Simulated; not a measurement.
# Ca4Cd2F4, PBE: a self-consistent calculation at fixed positions

Program: an electronic-structure code (development build), plane waves with its own PAW datasets. The cell is a known structure type with other elements put in, then strained and with its atoms displaced. It was generated, and needn't be a real material.

## Input

Lengths are in Å, energies in eV and positions fractional. Keys for the starting density, mixing and convergence are left out.

```yaml
crystal:
  lattice:
    - [4.095987, -0.001557, -0.003149]
    - [2.050976, -7.831602, -0.000577]
    - [0.005288, 0.000875, -6.872252]
  atoms:
    - { symbol: Ca, position: [0.295242, 0.410298, 0.426157] }
    - { symbol: Ca, position: [0.699871, 0.590179, 0.922767] }
    - { symbol: Ca, position: [0.464347, 0.071937, 0.770682] }
    - { symbol: Ca, position: [0.541667, 0.926343, 0.270443] }
    - { symbol: Cd, position: [0.134474, 0.794332, 0.608928] }
    - { symbol: Cd, position: [0.88744, 0.204913, 0.127565] }
    - { symbol: F, position: [0.066753, 0.878883, 0.97149] }
    - { symbol: F, position: [0.935405, 0.110878, 0.485911] }
    - { symbol: F, position: [0.33145, 0.357135, 0.009181] }
    - { symbol: F, position: [0.669422, 0.655952, 0.500776] }
kpoints:
  mp_grid: { grid: [5, 3, 3], shift: [0.0, 0.5, 0.0] }
magnetization:
  spin_polarized: false
scf:
  occupations: { method: fermi_dirac }
  lower_state_search: "off"
hamiltonian:
  pseudopotentials: { kind: paw }
  xc: pbe
basis:
  ecutwfc: 420
```

## Result

- Free energy: -27013.3447 eV per cell, -2701.3345 eV per atom (its zero depends on the PAW datasets)
- Energy extrapolated to zero smearing: -27013.2358 eV per cell
- Valence electrons: 108
- k-points at the start of the run: 23
- Spin: not polarised

Electrons near each atom are the smooth valence density's integral over a sphere (radii in Å: Ca 1.40, Cd 1.40, F 0.96). The spheres may overlap, only waves up to 11 Å⁻¹ are summed, and the values aren't ionic charges.

| Atom | Electrons |
|---|---|
| Ca 1 | 8.30 |
| Ca 2 | 8.29 |
| Ca 3 | 8.35 |
| Ca 4 | 8.37 |
| Cd 5 | 18.79 |
| Cd 6 | 18.77 |
| F 7 | 6.62 |
| F 8 | 6.63 |
| F 9 | 6.64 |
| F 10 | 6.65 |

Long-wave Fourier components of the smooth valence density, as its integral over the cell times exp(-iG·r), in electrons:

| h k l | d, Å | Re | Im |
|---|---|---|---|
| 0 1 0 | 7.831 | 13.4 | 0.77 |
| 0 0 1 | 6.872 | -1.60 | -1.19 |
| 0 1 -1 | 5.166 | 19.9 | -19.9 |
| 0 1 1 | 5.165 | -21.9 | -19.8 |
| 1 1 0 | 3.963 | 17.1 | -1.15 |
| 1 0 0 | 3.962 | 10.5 | -1.44 |
| 0 2 0 | 3.915 | -14.8 | 0.36 |
| 0 0 2 | 3.436 | 20.4 | -13.6 |
| 1 1 1 | 3.436 | -8.41 | -6.21 |
| 1 0 1 | 3.435 | 11.6 | 8.89 |
| 1 1 -1 | 3.431 | 5.93 | -6.69 |
| 1 0 -1 | 3.430 | -11.8 | 11.6 |
| 0 2 -1 | 3.402 | -1.74 | -1.22 |
| 0 2 1 | 3.402 | 4.09 | 1.14 |

This state isn't known to be the ground state.
